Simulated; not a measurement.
# PdRb2Cl6, PBE: a self-consistent calculation at fixed positions

Program: an electronic-structure code (development build), plane waves with its own PAW datasets. The cell matches entry 1010889 of the Crystallography Open Database, at 0.977 times its volume per atom.

## Input

Lengths are in Å, energies in eV and positions fractional. Keys for the starting density, mixing and convergence are left out.

```yaml
crystal:
  lattice:
    - [0.0, 4.956262, 4.956262]
    - [4.956262, 0.0, 4.956262]
    - [4.956262, 4.956262, 0.0]
  atoms:
    - { symbol: Pd, position: [0.0, 0.0, 0.0] }
    - { symbol: Rb, position: [0.25, 0.25, 0.25] }
    - { symbol: Rb, position: [0.75, 0.75, 0.75] }
    - { symbol: Cl, position: [0.76, 0.24, 0.24] }
    - { symbol: Cl, position: [0.24, 0.76, 0.24] }
    - { symbol: Cl, position: [0.24, 0.76, 0.76] }
    - { symbol: Cl, position: [0.76, 0.24, 0.76] }
    - { symbol: Cl, position: [0.24, 0.24, 0.76] }
    - { symbol: Cl, position: [0.76, 0.76, 0.24] }
kpoints:
  mp_grid: { grid: [3, 3, 3], shift: [0.0, 0.0, 0.0] }
magnetization:
  spin_polarized: false
scf:
  occupations: { method: fermi_dirac }
  lower_state_search: "off"
hamiltonian:
  pseudopotentials: { kind: paw }
  xc: pbe
basis:
  ecutwfc: 420
```

## Result

- Free energy: -19995.1198 eV per cell, -2221.6800 eV per atom (its zero depends on the PAW datasets)
- Energy extrapolated to zero smearing: -19995.1181 eV per cell
- Valence electrons: 78
- k-points at the start of the run: 4
- Spin: not polarised

Electrons near each atom are the smooth valence density's integral over a sphere (radii in Å: Pd 1.40, Rb 1.40, Cl 1.28). The spheres may overlap, only waves up to 11 Å⁻¹ are summed, and the values aren't ionic charges.

| Atom | Electrons |
|---|---|
| Pd 1 | 17.31 |
| Rb 2 | 7.44 |
| Rb 3 | 7.44 |
| Cl 4 | 6.17 |
| Cl 5 | 6.17 |
| Cl 6 | 6.17 |
| Cl 7 | 6.17 |
| Cl 8 | 6.17 |
| Cl 9 | 6.17 |

Long-wave Fourier components of the smooth valence density, as its integral over the cell times exp(-iG·r), in electrons:

| h k l | d, Å | Re | Im |
|---|---|---|---|
| 0 0 1 | 5.723 | 17.8 | 0.00 |
| 0 1 0 | 5.723 | 17.8 | 0.00 |
| 1 0 0 | 5.723 | 17.8 | 0.00 |
| 1 1 1 | 5.723 | 17.8 | 0.00 |
| 0 1 1 | 4.956 | 12.9 | 0.00 |
| 1 0 1 | 4.956 | 12.9 | 0.00 |
| 1 1 0 | 4.956 | 12.9 | 0.00 |
| 0 1 -1 | 3.505 | 14.2 | 0.00 |
| 1 0 -1 | 3.505 | 14.2 | 0.00 |
| 1 1 2 | 3.505 | 14.2 | 0.00 |
| 1 -1 0 | 3.505 | 14.2 | 0.00 |
| 1 2 1 | 3.505 | 14.2 | 0.00 |
| 2 1 1 | 3.505 | 14.2 | 0.00 |
| 0 1 2 | 2.989 | 11.0 | 0.00 |

This state isn't known to be the ground state.
